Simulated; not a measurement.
# Pd2LaAl3, LDA: a self-consistent calculation at fixed positions

Program: an electronic-structure code (development build), plane waves with its own PAW datasets. The cell is strained, with displaced atoms. It was generated, and needn't be a real material.

## Input

Lengths are in Å, energies in eV and positions fractional. Keys for the starting density, mixing and convergence are left out.

```yaml
crystal:
  lattice:
    - [5.508229, -0.018059, -0.007678]
    - [-2.769754, 4.773781, 0.009776]
    - [-0.005892, 0.00526, 4.21974]
  atoms:
    - { symbol: Pd, position: [0.316456, 0.688329, 0.043077] }
    - { symbol: Pd, position: [0.66319, 0.23996, 0.94677] }
    - { symbol: La, position: [0.009623, 0.04177, 0.019772] }
    - { symbol: Al, position: [0.520871, 0.002302, 0.548697] }
    - { symbol: Al, position: [0.505614, 0.452217, 0.431386] }
    - { symbol: Al, position: [0.033131, 0.532194, 0.593965] }
kpoints:
  mp_grid: { grid: [4, 4, 4], shift: [0.0, 0.0, 0.5] }
magnetization:
  spin_polarized: false
scf:
  occupations: { method: fermi_dirac }
  lower_state_search: "off"
hamiltonian:
  pseudopotentials: { kind: paw }
  xc: lda
basis:
  ecutwfc: 420
```

## Result

- Free energy: -21306.5284 eV per cell, -3551.0881 eV per atom (its zero depends on the PAW datasets)
- Energy extrapolated to zero smearing: -21306.4703 eV per cell
- Valence electrons: 56
- k-points at the start of the run: 32
- Spin: not polarised

Electrons near each atom are the smooth valence density's integral over a sphere (radii in Å: Pd 1.40, La 1.40, Al 1.40). The spheres may overlap, only waves up to 11 Å⁻¹ are summed, and the values aren't ionic charges.

| Atom | Electrons |
|---|---|
| Pd 1 | 17.57 |
| Pd 2 | 17.81 |
| La 3 | 8.32 |
| Al 4 | 2.98 |
| Al 5 | 2.14 |
| Al 6 | 2.46 |

Long-wave Fourier components of the smooth valence density, as the integral over the cell of the density times exp(-iG·r), in electrons:

| h k l | d, Å | Re | Im |
|---|---|---|---|
| 1 -1 0 | 4.782 | -18.5 | 4.97 |
| 0 1 0 | 4.765 | 0.65 | -3.11 |
| 1 0 0 | 4.755 | -8.43 | -1.41 |
| 0 0 1 | 4.220 | 30.1 | 0.72 |
| 1 -1 -1 | 3.170 | -17.6 | 6.89 |
| 0 1 1 | 3.163 | 7.67 | -0.57 |
| 1 -1 1 | 3.158 | -9.26 | 1.44 |
| 1 0 -1 | 3.158 | 0.72 | -0.25 |
| 0 1 -1 | 3.155 | -5.85 | -2.69 |
| 1 0 1 | 3.154 | -12.1 | -2.04 |
| 1 -2 0 | 2.760 | 17.2 | -4.11 |
| 2 -1 0 | 2.754 | 22.4 | -1.30 |
| 1 1 0 | 2.744 | 22.4 | 5.10 |
| 2 -2 0 | 2.391 | 7.45 | -0.77 |

This state isn't known to be the ground state.
